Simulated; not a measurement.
# In2Co3S2, r2SCAN +U: a self-consistent calculation at fixed positions

Program: an electronic-structure code (development build), plane waves with its own PAW datasets. The cell matches entry 7221270 of the Crystallography Open Database, at 1.024 times its volume per atom.

## Input

Lengths are in Å, energies in eV and positions fractional. Keys for the starting density, mixing and convergence are left out.

```yaml
crystal:
  lattice:
    - [5.53651439, 0.0, 0.0]
    - [2.94291678, 4.68959329, 0.0]
    - [2.94291678, 1.62759271, 4.39808745]
  atoms:
    - { symbol: In, position: [0.0, 0.0, 0.0], spin: 0.0 }
    - { symbol: Co, position: [0.5, 0.0, 0.0], spin: 3.0 }
    - { symbol: Co, position: [0.0, 0.5, 0.0], spin: 3.0 }
    - { symbol: Co, position: [0.0, 0.0, 0.5], spin: 3.0 }
    - { symbol: S, position: [0.279, 0.279, 0.279], spin: 0.0 }
    - { symbol: S, position: [0.721, 0.721, 0.721], spin: 0.0 }
    - { symbol: In, position: [0.5, 0.5, 0.5], spin: 0.0 }
kpoints:
  mp_grid: { grid: [4, 4, 4], shift: [0.0, 0.0, 0.0] }
magnetization:
  spin_polarized: true
scf:
  occupations: { method: fermi_dirac, width: 0.0142 }
hamiltonian:
  pseudopotentials: { kind: paw }
  xc: r2scan
  hubbard:
    projectors: all-electron-ortho-atomic
    sites: [{ species: Co, l: d, u_eff: 4.97 }]
basis:
  ecutwfc: 500
```

## Result

- Free energy: -28425.3893 eV per cell, -4060.7699 eV per atom (its zero depends on the PAW datasets)
- Energy extrapolated to zero smearing: -28425.3891 eV per cell
- Valence electrons: 89
- k-points at the start of the run: 36 (the crystal's symmetry wasn't imposed)
- Spin: collinear
- Total spin moment of the cell: about 4.8 μB

Electrons near each atom are the smooth valence density's integral over a sphere (radii in Å: In 1.40, Co 1.39, S 1.32). The spheres may overlap, only waves up to 11 Å⁻¹ are summed, and the values aren't ionic charges. The spin moments are the program's own, from other spheres that don't overlap.

| Atom | Electrons | Spin moment, μB |
|---|---|---|
| In 1 | 11.46 | -0.08 |
| Co 2 | 17.01 | 1.68 |
| Co 3 | 17.01 | 1.68 |
| Co 4 | 17.01 | 1.68 |
| S 5 | 5.62 | -0.09 |
| S 6 | 5.62 | -0.09 |
| In 7 | 11.61 | -0.02 |

Long-wave Fourier components of the smooth valence density, as its integral over the cell times exp(-iG·r), in electrons:

| h k l | d, Å | Re | Im |
|---|---|---|---|
| 1 1 1 | 4.591 | -39.9 | 0.00 |
| 0 1 0 | 4.398 | 13.1 | 0.00 |
| 1 0 0 | 4.398 | 13.1 | 0.00 |
| 0 0 1 | 4.398 | 13.1 | 0.00 |
| 0 1 1 | 3.849 | -2.68 | 0.00 |
| 1 0 1 | 3.849 | -2.68 | 0.00 |
| 1 1 0 | 3.849 | -2.68 | 0.00 |
| 1 2 1 | 2.765 | 5.21 | 0.00 |
| 2 1 1 | 2.765 | 5.21 | 0.00 |
| 1 1 2 | 2.765 | 5.21 | 0.00 |
| 1 -1 0 | 2.679 | 5.93 | 0.00 |
| 0 1 -1 | 2.679 | 5.93 | 0.00 |
| 1 0 -1 | 2.679 | 5.93 | 0.00 |
| 1 2 2 | 2.369 | 8.31 | 0.00 |

This state isn't known to be the ground state.
